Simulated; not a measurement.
# Hg2CuHf, PBE: a self-consistent calculation at fixed positions

Program: an electronic-structure code (development build), plane waves with its own PAW datasets. The cell is strained, with displaced atoms. It was generated, and needn't be a real material.

## Input

Lengths are in Å, energies in eV and positions fractional. Keys for the starting density, mixing and convergence are left out.

```yaml
crystal:
  lattice:
    - [0.009035, 3.437771, 3.411747]
    - [3.358029, -0.024035, 3.444816]
    - [3.293566, 3.406378, 0.040428]
  atoms:
    - { symbol: Hg, position: [0.977805, 0.020746, 0.046993] }
    - { symbol: Hg, position: [0.862714, 0.717194, 0.71364] }
    - { symbol: Cu, position: [0.531115, 0.469481, 0.504647] }
    - { symbol: Hf, position: [0.310359, 0.147157, 0.288563] }
kpoints:
  mp_grid: { grid: [5, 5, 5], shift: [0.5, 0.5, 0.5] }
magnetization:
  spin_polarized: false
scf:
  occupations: { method: fermi_dirac }
  lower_state_search: "off"
hamiltonian:
  pseudopotentials: { kind: paw }
  xc: pbe
basis:
  ecutwfc: 420
```

## Result

- Free energy: -49972.1227 eV per cell, -12493.0307 eV per atom (its zero depends on the PAW datasets)
- Energy extrapolated to zero smearing: -49972.0964 eV per cell
- Valence electrons: 85
- k-points at the start of the run: 63
- Spin: not polarised

Electrons near each atom are the smooth valence density's integral over a sphere (radii in Å: Hg 1.40, Cu 1.40, Hf 1.40). The spheres may overlap, only waves up to 11 Å⁻¹ are summed, and the values aren't ionic charges.

| Atom | Electrons |
|---|---|
| Hg 1 | 18.86 |
| Hg 2 | 18.74 |
| Cu 3 | 18.49 |
| Hf 4 | 23.90 |

Long-wave Fourier components of the smooth valence density, as its integral over the cell times exp(-iG·r), in electrons:

| h k l | d, Å | Re | Im |
|---|---|---|---|
| 0 1 0 | 3.958 | 8.14 | -6.32 |
| 1 1 1 | 3.920 | -6.31 | 1.94 |
| 1 0 0 | 3.906 | 1.27 | -2.05 |
| 0 0 1 | 3.857 | -9.98 | -8.70 |
| 1 0 1 | 3.434 | 1.17 | 11.8 |
| 1 1 0 | 3.407 | -0.95 | 1.70 |
| 0 1 1 | 3.320 | -1.85 | -16.1 |
| 2 1 1 | 2.422 | 41.9 | -17.8 |
| 0 1 -1 | 2.416 | 41.8 | 15.6 |
| 1 -1 0 | 2.407 | 35.2 | -22.6 |
| 1 2 1 | 2.405 | 43.2 | 6.40 |
| 1 1 2 | 2.368 | 44.8 | -9.71 |
| 1 0 -1 | 2.353 | 41.2 | -7.78 |
| 1 -1 1 | 2.075 | -9.49 | 7.05 |

This state isn't known to be the ground state.
